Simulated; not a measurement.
# Co2Cl4, PBEsol with spin-orbit coupling: a self-consistent calculation at fixed positions

Program: an electronic-structure code (development build), plane waves with its own PAW datasets. The cell is a known structure type with other elements put in, at an estimated volume. It was generated, and needn't be a real material.

## Input

Lengths are in Å, energies in eV and positions fractional. Keys for the starting density, mixing and convergence are left out.

```yaml
crystal:
  lattice:
    - [0.0, 6.19322891, 0.0]
    - [-1.78783151, 1.03220782, 5.83958746]
    - [1.78783151, 1.03220782, 5.83958746]
  atoms:
    - { symbol: Co, position: [0.0, 0.0, 0.0], spin: 3, spin_axis: [0.0, 1.0, 0.0] }
    - { symbol: Co, position: [0.5, 0.5, 0.5], spin: 3, spin_axis: [0.0, 1.0, 0.0] }
    - { symbol: Cl, position: [0.375, 0.875, 0.875] }
    - { symbol: Cl, position: [0.875, 0.375, 0.375] }
    - { symbol: Cl, position: [0.125, 0.625, 0.625] }
    - { symbol: Cl, position: [0.625, 0.125, 0.125] }
kpoints:
  mp_grid: { grid: [3, 5, 5], shift: [0.0, 0.5, 0.5] }
magnetization:
  noncollinear: true
  spin_orbit: true
scf:
  occupations: { method: fermi_dirac }
hamiltonian:
  pseudopotentials: { kind: paw_fr }
  xc: pbesol
total_charge: 1
basis:
  ecutwfc: 420
```

## Result

- Free energy: -14436.8866 eV per cell, -2406.1478 eV per atom (its zero depends on the PAW datasets)
- Energy extrapolated to zero smearing: -14436.7444 eV per cell
- Valence electrons: 61
- k-points at the start of the run: 24
- Spin: spinor wavefunctions
- Total spin moment of the cell: about (0.0, -0.1, -6.9) μB

Electrons near each atom are the smooth valence density's integral over a sphere (radii in Å: Co 1.39, Cl 1.28). The spheres may overlap, only waves up to 11 Å⁻¹ are summed, and the values aren't ionic charges. The spin moments are the program's own, under a smooth weight round each atom that overlaps its neighbours', so an atom can show some of a neighbour's spin and they needn't add up to the total.

| Atom | Electrons | Spin moment (x, y, z), μB |
|---|---|---|
| Co 1 | 15.82 | 0.00, -0.03, -2.64 |
| Co 2 | 15.82 | 0.00, -0.03, -2.64 |
| Cl 3 | 6.06 | 0.00, 0.00, -0.28 |
| Cl 4 | 6.06 | 0.00, 0.00, -0.28 |
| Cl 5 | 6.06 | 0.00, 0.00, -0.28 |
| Cl 6 | 6.06 | 0.00, 0.00, -0.28 |

Long-wave Fourier components of the smooth valence density, as its integral over the cell times exp(-iG·r), in electrons:

| h k l | d, Å | Re | Im |
|---|---|---|---|
| 0 1 1 | 5.840 | 30.5 | 0.00 |
| 1 0 1 | 3.049 | 24.8 | 0.00 |
| 1 1 0 | 3.049 | 24.8 | 0.00 |
| 2 0 0 | 3.049 | 24.8 | 0.00 |
| 0 2 2 | 2.920 | 11.2 | 0.00 |
| 2 1 1 | 2.920 | 11.2 | 0.00 |
| 1 0 -1 | 2.920 | 11.2 | 0.00 |
| 1 -1 0 | 2.920 | 11.2 | 0.00 |
| 1 1 2 | 2.529 | 32.7 | 0.00 |
| 1 2 1 | 2.529 | 32.7 | 0.00 |
| 2 -1 -1 | 2.529 | 32.7 | 0.00 |
| 2 2 2 | 2.320 | 21.1 | 0.00 |
| 1 -2 -1 | 2.320 | 21.1 | 0.00 |
| 1 -1 -2 | 2.320 | 21.1 | 0.00 |

This state isn't known to be the ground state.
